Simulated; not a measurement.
# Er2Pd2Na2O6, PBE: a self-consistent calculation at fixed positions

Program: an electronic-structure code (development build), plane waves with its own PAW datasets. The cell is a known structure type with other elements put in, then strained and with its atoms displaced. It was generated, and needn't be a real material.

## Input

Lengths are in Å, energies in eV and positions fractional. Keys for the starting density, mixing and convergence are left out.

```yaml
crystal:
  lattice:
    - [-0.01547, 3.59955, 0.008581]
    - [6.102985, -1.82567, -0.027606]
    - [1.782873, -0.02296, -6.563046]
  atoms:
    - { symbol: Er, position: [0.665383, 0.318806, 0.909213] }
    - { symbol: Er, position: [0.325465, 0.698571, 0.081289] }
    - { symbol: Pd, position: [0.967532, 0.001275, 0.188596] }
    - { symbol: Pd, position: [0.021245, 0.002456, 0.789924] }
    - { symbol: Na, position: [0.370311, 0.719652, 0.564461] }
    - { symbol: Na, position: [0.660524, 0.264527, 0.450411] }
    - { symbol: O, position: [0.846707, 0.676404, 0.862398] }
    - { symbol: O, position: [0.177357, 0.339004, 0.140048] }
    - { symbol: O, position: [0.471724, 0.980491, 0.82461] }
    - { symbol: O, position: [0.498816, 0.98801, 0.203044] }
    - { symbol: O, position: [0.140914, 0.312217, 0.732092] }
    - { symbol: O, position: [0.871654, 0.730174, 0.271434] }
kpoints:
  mp_grid: { grid: [5, 3, 3], shift: [0.5, 0.5, 0.5] }
magnetization:
  spin_polarized: false
scf:
  occupations: { method: gaussian, width: 0.0215 }
  lower_state_search: "off"
hamiltonian:
  pseudopotentials: { kind: paw }
  xc: pbe
basis:
  ecutwfc: 420
```

## Result

- Free energy: -44492.9683 eV per cell, -3707.7474 eV per atom (its zero depends on the PAW datasets)
- Energy extrapolated to zero smearing: -44492.9633 eV per cell
- Valence electrons: 134
- k-points at the start of the run: 23
- Spin: not polarised

Electrons near each atom are the smooth valence density's integral over a sphere (radii in Å: Er 1.40, Pd 1.40, Na 1.40, O 0.95). The spheres may overlap, only waves up to 11 Å⁻¹ are summed, and the values aren't ionic charges.

| Atom | Electrons |
|---|---|
| Er 1 | 20.48 |
| Er 2 | 20.65 |
| Pd 3 | 19.70 |
| Pd 4 | 19.04 |
| Na 5 | 8.30 |
| Na 6 | 8.26 |
| O 7 | 5.78 |
| O 8 | 5.73 |
| O 9 | 6.07 |
| O 10 | 6.07 |
| O 11 | 5.83 |
| O 12 | 6.06 |

Long-wave Fourier components of the smooth valence density, as its integral over the cell times exp(-iG·r), in electrons:

| h k l | d, Å | Re | Im |
|---|---|---|---|
| 0 0 1 | 6.556 | 38.8 | 2.01 |
| 0 1 0 | 5.876 | 17.9 | 2.04 |
| 0 1 1 | 5.101 | 16.0 | -0.54 |
| 0 1 -1 | 3.892 | -13.1 | 3.97 |
| 1 -1 0 | 3.448 | -3.96 | 1.45 |
| 1 0 0 | 3.435 | 3.10 | -0.32 |
| 0 0 2 | 3.278 | -12.2 | -1.36 |
| 0 1 2 | 3.254 | -6.14 | -1.64 |
| 1 -1 -1 | 3.161 | -12.6 | -2.39 |
| 1 0 1 | 3.139 | -3.05 | -2.01 |
| 0 2 1 | 2.994 | -5.26 | 4.29 |
| 1 0 -1 | 2.955 | 5.83 | -1.47 |
| 1 -1 1 | 2.953 | 9.41 | -0.95 |
| 0 2 0 | 2.938 | -14.1 | 4.68 |

This state isn't known to be the ground state.
